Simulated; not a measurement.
# Cu2F6, PBE: a self-consistent calculation at fixed positions

Program: an electronic-structure code (development build), plane waves with its own PAW datasets. The cell is a known structure type with other elements put in, at an estimated volume. It was generated, and needn't be a real material.

## Input

Lengths are in Å, energies in eV and positions fractional. Keys for the starting density, mixing and convergence are left out.

```yaml
crystal:
  lattice:
    - [3.78159965, 0.0, 0.0]
    - [0.0, 3.78159965, 0.0]
    - [0.0, 0.0, 7.5631993]
  atoms:
    - { symbol: Cu, position: [0.0, 0.0, 0.0], spin: 2.0 }
    - { symbol: Cu, position: [0.0, 0.0, 0.5], spin: -2.0 }
    - { symbol: F, position: [0.5, 0.0, 0.0] }
    - { symbol: F, position: [0.5, 0.0, 0.5] }
    - { symbol: F, position: [0.0, 0.5, 0.0] }
    - { symbol: F, position: [0.0, 0.5, 0.5] }
    - { symbol: F, position: [0.0, 0.0, 0.25] }
    - { symbol: F, position: [0.0, 0.0, 0.75] }
kpoints:
  mp_grid: { grid: [5, 5, 3], shift: [0.5, 0.5, 0.0] }
magnetization:
  spin_polarized: true
scf:
  occupations: { method: fermi_dirac, width: 0.0308 }
hamiltonian:
  pseudopotentials: { kind: paw }
  xc: pbe
basis:
  ecutwfc: 420
```

## Result

- Free energy: -18094.4551 eV per cell, -2261.8069 eV per atom (its zero depends on the PAW datasets)
- Energy extrapolated to zero smearing: -18094.4499 eV per cell
- Valence electrons: 80
- k-points at the start of the run: 12
- Spin: collinear, with every site's spin moment under 0.01 μB

Electrons near each atom are the smooth valence density's integral over a sphere (radii in Å: Cu 1.40, F 0.96). The spheres may overlap, only waves up to 11 Å⁻¹ are summed, and the values aren't ionic charges.

| Atom | Electrons |
|---|---|
| Cu 1 | 19.46 |
| Cu 2 | 19.46 |
| F 3 | 6.66 |
| F 4 | 6.66 |
| F 5 | 6.66 |
| F 6 | 6.66 |
| F 7 | 6.66 |
| F 8 | 6.66 |

Long-wave Fourier components of the smooth valence density, as its integral over the cell times exp(-iG·r), in electrons:

| h k l | d, Å | Re | Im |
|---|---|---|---|
| 0 0 2 | 3.782 | 42.8 | 0.00 |
| 0 1 0 | 3.782 | 42.9 | 0.00 |
| 1 0 0 | 3.782 | 42.9 | 0.00 |
| 0 1 2 | 2.674 | 16.8 | 0.00 |
| 0 1 -2 | 2.674 | 16.8 | 0.00 |
| 1 0 2 | 2.674 | 16.8 | 0.00 |
| 1 0 -2 | 2.674 | 16.8 | 0.00 |
| 1 1 0 | 2.674 | 16.8 | 0.00 |
| 1 -1 0 | 2.674 | 16.8 | 0.00 |
| 1 1 2 | 2.183 | -1.85 | 0.00 |
| 1 1 -2 | 2.183 | -1.85 | 0.00 |
| 1 -1 2 | 2.183 | -1.85 | 0.00 |
| 1 -1 -2 | 2.183 | -1.85 | 0.00 |
| 0 0 4 | 1.891 | 43.9 | 0.00 |

This state isn't known to be the ground state.
